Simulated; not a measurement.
# Co2Se2, a composed functional: a self-consistent calculation at fixed positions

Program: an electronic-structure code (development build), plane waves with its own PAW datasets. The cell is a known structure type with other elements put in, at an estimated volume. It was generated, and needn't be a real material.

## Input

Lengths are in Å, energies in eV and positions fractional. Keys for the starting density, mixing and convergence are left out.

```yaml
crystal:
  lattice:
    - [1.813781, 3.141558, 0.0]
    - [-1.813781, 3.141558, 0.0]
    - [0.0, 0.0, 5.282761]
  atoms:
    - { symbol: Co, position: [0.0, 0.0, 0.0] }
    - { symbol: Co, position: [0.0, 0.0, 0.5] }
    - { symbol: Se, position: [0.3333, 0.3334, 0.25] }
    - { symbol: Se, position: [0.6666, 0.6667, 0.75] }
kpoints:
  mp_grid: { grid: [6, 6, 4], shift: [0.0, 0.0, 0.0] }
magnetization:
  spin_polarized: false
scf:
  occupations: { method: fermi_dirac }
  lower_state_search: "off"
hamiltonian:
  pseudopotentials: { kind: paw }
  xc: { exchange: { rpbe: 0.46, rpw86: 0.54 }, correlation: pbesol }
basis:
  ecutwfc: 420
```

## Result

- Free energy: -21287.7435 eV per cell, -5321.9359 eV per atom (its zero depends on the PAW datasets)
- Energy extrapolated to zero smearing: -21287.6724 eV per cell
- Valence electrons: 66
- k-points at the start of the run: 39
- Spin: not polarised

Electrons near each atom are the smooth valence density's integral over a sphere (radii in Å: Co 1.39, Se 1.40). The spheres may overlap, only waves up to 11 Å⁻¹ are summed, and the values aren't ionic charges.

| Atom | Electrons |
|---|---|
| Co 1 | 16.86 |
| Co 2 | 16.86 |
| Se 3 | 15.20 |
| Se 4 | 15.20 |

Long-wave Fourier components of the smooth valence density, as its integral over the cell times exp(-iG·r), in electrons:

| h k l | d, Å | Re | Im |
|---|---|---|---|
| 0 1 0 | 3.142 | 14.7 | 0.00 |
| 1 0 0 | 3.142 | 14.7 | 0.00 |
| 1 1 0 | 3.142 | 14.7 | 0.00 |
| 0 1 1 | 2.700 | -17.5 | 0.01 |
| 0 1 -1 | 2.700 | 17.5 | -0.01 |
| 1 0 1 | 2.700 | -17.5 | -0.01 |
| 1 0 -1 | 2.700 | 17.5 | 0.01 |
| 1 1 1 | 2.700 | 17.5 | 0.00 |
| 1 1 -1 | 2.700 | -17.5 | 0.00 |
| 0 0 2 | 2.641 | 3.72 | 0.00 |
| 0 1 2 | 2.022 | 27.2 | 0.00 |
| 0 1 -2 | 2.022 | 27.2 | 0.00 |
| 1 0 2 | 2.022 | 27.2 | 0.00 |
| 1 0 -2 | 2.022 | 27.2 | 0.00 |

This state isn't known to be the ground state.
